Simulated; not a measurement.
# C2Ru2S6, PBE +U: a self-consistent calculation at fixed positions

Program: an electronic-structure code (development build), plane waves with its own PAW datasets. The cell is a known structure type with other elements put in, at an estimated volume. It was generated, and needn't be a real material.

## Input

Lengths are in Å, energies in eV and positions fractional. Keys for the starting density, mixing and convergence are left out.

```yaml
crystal:
  lattice:
    - [5.78483248, 0.0, 0.0]
    - [2.89241624, -5.01079212, 0.0]
    - [1.95219095, 0.0, -6.30653024]
  atoms:
    - { symbol: C, position: [0.0571, 0.0, 0.8292] }
    - { symbol: C, position: [0.9429, 0.0, 0.1708] }
    - { symbol: Ru, position: [0.3328, 0.3344, 0.0] }
    - { symbol: Ru, position: [0.6672, 0.6656, 0.0] }
    - { symbol: S, position: [0.7508, 0.0, 0.7526] }
    - { symbol: S, position: [0.2492, 0.0, 0.2474] }
    - { symbol: S, position: [0.414, 0.6682, 0.7521] }
    - { symbol: S, position: [0.9178, 0.6682, 0.2479] }
    - { symbol: S, position: [0.586, 0.3318, 0.2479] }
    - { symbol: S, position: [0.0822, 0.3318, 0.7521] }
kpoints:
  mp_grid: { grid: [4, 4, 3], shift: [0.0, 0.0, 0.0] }
magnetization:
  spin_polarized: true
  magnetic_field: -26.37
scf:
  occupations: { method: tetrahedron }
hamiltonian:
  pseudopotentials: { kind: paw }
  xc: pbe
  hubbard:
    projectors: all-electron-ortho-atomic
    sites: [{ species: Ru, l: d, u_eff: 1.22 }]
total_charge: 1
basis:
  ecutwfc: 420
```

## Result

- Free energy: -17674.2876 eV per cell, -1767.4288 eV per atom (its zero depends on the PAW datasets)
- Valence electrons: 75
- k-points at the start of the run: 17
- Spin: collinear
- Total spin moment of the cell: about -3.0 μB

Electrons near each atom are the smooth valence density's integral over a sphere (radii in Å: C 1.06, Ru 1.40, S 1.32). The spheres may overlap, only waves up to 11 Å⁻¹ are summed, and the values aren't ionic charges. The spin moments are the program's own, from other spheres that don't overlap.

| Atom | Electrons | Spin moment, μB |
|---|---|---|
| C 1 | 3.50 | -0.01 |
| C 2 | 3.50 | -0.01 |
| Ru 3 | 14.94 | -1.04 |
| Ru 4 | 14.94 | -1.04 |
| S 5 | 5.22 | -0.05 |
| S 6 | 5.22 | -0.05 |
| S 7 | 5.22 | -0.05 |
| S 8 | 5.22 | -0.05 |
| S 9 | 5.22 | -0.05 |
| S 10 | 5.22 | -0.05 |

Long-wave Fourier components of the smooth valence density, as its integral over the cell times exp(-iG·r), in electrons:

| h k l | d, Å | Re | Im |
|---|---|---|---|
| 0 0 1 | 6.306 | 31.7 | 0.00 |
| 0 1 0 | 5.011 | -6.75 | 0.00 |
| 1 0 0 | 4.839 | -6.83 | 0.00 |
| 1 1 0 | 4.839 | -6.83 | 0.00 |
| 1 0 1 | 4.434 | -7.72 | 0.00 |
| 1 1 1 | 4.434 | -7.72 | 0.00 |
| 0 1 1 | 3.923 | -9.02 | 0.00 |
| 0 1 -1 | 3.923 | -9.02 | 0.00 |
| 1 0 -1 | 3.434 | -9.85 | 0.00 |
| 1 1 -1 | 3.434 | -9.85 | 0.00 |
| 0 0 2 | 3.153 | 1.53 | 0.00 |
| 1 0 2 | 3.024 | -10.5 | 0.00 |
| 1 1 2 | 3.024 | -10.5 | 0.00 |
| 2 1 1 | 2.861 | 22.3 | 0.00 |

This state isn't known to be the ground state.
